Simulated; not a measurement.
# ZnAl2Se4Be, revPBE: a self-consistent calculation at fixed positions

Program: an electronic-structure code (development build), plane waves with its own PAW datasets. The cell is a crystal's, with a point defect. It was generated, and needn't be a real material.

## Input

Lengths are in Å, energies in eV and positions fractional. Keys for the starting density, mixing and convergence are left out.

```yaml
crystal:
  lattice:
    - [0.046011, 5.570487, 0.048157]
    - [5.539712, 0.046011, 0.049944]
    - [2.743399, 2.760556, -5.646119]
  atoms:
    - { symbol: Zn, position: [0.992618, 0.997277, 0.998111] }
    - { symbol: Al, position: [0.756243, 0.250868, 0.490637] }
    - { symbol: Se, position: [0.372351, 0.392199, 0.743983] }
    - { symbol: Se, position: [0.609757, 0.113102, 0.25712] }
    - { symbol: Se, position: [0.878095, 0.869218, 0.748805] }
    - { symbol: Se, position: [0.136034, 0.611014, 0.25803] }
    - { symbol: Al, position: [0.506896, 0.510606, 0.992999] }
    - { symbol: Be, position: [0.67243, 0.681043, 0.351025] }
kpoints:
  mp_grid: { grid: [4, 4, 3], shift: [0.5, 0.0, 0.5] }
magnetization:
  spin_polarized: false
scf:
  occupations: { method: gaussian, width: 0.0149 }
  lower_state_search: "off"
hamiltonian:
  pseudopotentials: { kind: paw }
  xc: revpbe
total_charge: -1
basis:
  ecutwfc: 420
```

## Result

- Free energy: -26382.6480 eV per cell, -3297.8310 eV per atom (its zero depends on the PAW datasets)
- Energy extrapolated to zero smearing: -26382.6476 eV per cell
- Valence electrons: 85
- k-points at the start of the run: 24
- Spin: not polarised

Electrons near each atom are the smooth valence density's integral over a sphere (radii in Å: Zn 1.40, Al 1.40, Se 1.40, Be 1.31). The spheres may overlap, only waves up to 11 Å⁻¹ are summed, and the values aren't ionic charges.

| Atom | Electrons |
|---|---|
| Zn 1 | 11.49 |
| Al 2 | 2.33 |
| Se 3 | 15.19 |
| Se 4 | 15.25 |
| Se 5 | 15.19 |
| Se 6 | 15.21 |
| Al 7 | 2.32 |
| Be 8 | 2.00 |

Long-wave Fourier components of the smooth valence density, as its integral over the cell times exp(-iG·r), in electrons:

| h k l | d, Å | Re | Im |
|---|---|---|---|
| 0 0 1 | 5.694 | 7.78 | -1.11 |
| 1 0 0 | 5.037 | 6.92 | 1.36 |
| 0 1 0 | 5.015 | 6.58 | 1.24 |
| 1 0 1 | 4.970 | 9.03 | 1.26 |
| 0 1 1 | 4.947 | 8.69 | 0.74 |
| 1 1 1 | 3.960 | 8.98 | 3.08 |
| 1 -1 0 | 3.896 | 10.6 | 2.86 |
| 1 1 0 | 3.289 | 8.45 | 45.8 |
| 1 -1 1 | 3.216 | 10.9 | 45.1 |
| 1 1 2 | 3.214 | 10.7 | -44.8 |
| 1 -1 -1 | 3.214 | 9.41 | -44.6 |
| 1 0 -1 | 3.162 | 8.93 | -2.00 |
| 0 1 -1 | 3.157 | 9.50 | 1.10 |
| 1 0 2 | 3.112 | 8.28 | 2.52 |

This state isn't known to be the ground state.
